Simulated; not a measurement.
# Ce3SnGe, a composed functional: a self-consistent calculation at fixed positions

Program: an electronic-structure code (development build), plane waves with its own PAW datasets. The cell is a crystal's, with a point defect. It was generated, and needn't be a real material.

## Input

Lengths are in Å, energies in eV and positions fractional. Keys for the starting density, mixing and convergence are left out.

```yaml
crystal:
  lattice:
    - [5.215266, 0.021079, 0.066332]
    - [0.021079, 4.966226, -0.082642]
    - [0.066332, -0.082642, 5.30855]
  atoms:
    - { symbol: Ce, position: [0.994218, 0.496023, 0.502982] }
    - { symbol: Ce, position: [0.50127, 0.006623, 0.499017] }
    - { symbol: Ce, position: [0.492453, 0.495437, 0.997847] }
    - { symbol: Sn, position: [0.0007, 0.002011, 0.001599] }
    - { symbol: Ge, position: [0.990767, 0.606674, 0.988516] }
kpoints:
  mp_grid: { grid: [4, 4, 4], shift: [0.5, 0.5, 0.5] }
magnetization:
  spin_polarized: false
scf:
  occupations: { method: gaussian, width: 0.2984 }
  lower_state_search: "off"
hamiltonian:
  pseudopotentials: { kind: paw }
  xc:
    exchange: { pbe: { weight: 1.0, kappa: 0.483, mu: 0.1707 } }
    correlation: lda
basis:
  ecutwfc: 420
```

## Result

- Free energy: -30080.1766 eV per cell, -6016.0353 eV per atom (its zero depends on the PAW datasets)
- Energy extrapolated to zero smearing: -30079.7669 eV per cell
- Valence electrons: 64
- k-points at the start of the run: 32
- Spin: not polarised

Electrons near each atom are the smooth valence density's integral over a sphere (radii in Å: Ce 1.40, Sn 1.40, Ge 1.40). The spheres may overlap, only waves up to 11 Å⁻¹ are summed, and the values aren't ionic charges.

| Atom | Electrons |
|---|---|
| Ce 1 | 9.54 |
| Ce 2 | 9.40 |
| Ce 3 | 9.56 |
| Sn 4 | 12.85 |
| Ge 5 | 14.23 |

Long-wave Fourier components of the smooth valence density, as its integral over the cell times exp(-iG·r), in electrons:

| h k l | d, Å | Re | Im |
|---|---|---|---|
| 0 0 1 | 5.305 | 15.2 | 1.01 |
| 1 0 0 | 5.214 | 15.2 | 0.64 |
| 0 1 0 | 4.964 | -6.61 | 6.53 |
| 1 0 1 | 3.767 | 14.3 | 0.78 |
| 0 1 -1 | 3.685 | -4.57 | 7.82 |
| 1 0 -1 | 3.672 | 14.3 | -0.75 |
| 1 1 0 | 3.611 | -5.34 | 6.40 |
| 1 -1 0 | 3.579 | -4.51 | -7.22 |
| 0 1 1 | 3.568 | -5.35 | 5.78 |
| 1 -1 1 | 3.025 | 15.3 | -6.78 |
| 1 1 -1 | 2.994 | 14.2 | 6.54 |
| 1 1 1 | 2.977 | 13.3 | 5.17 |
| 1 -1 -1 | 2.913 | 13.3 | -5.46 |
| 0 0 2 | 2.653 | 27.1 | 1.16 |

This state isn't known to be the ground state.
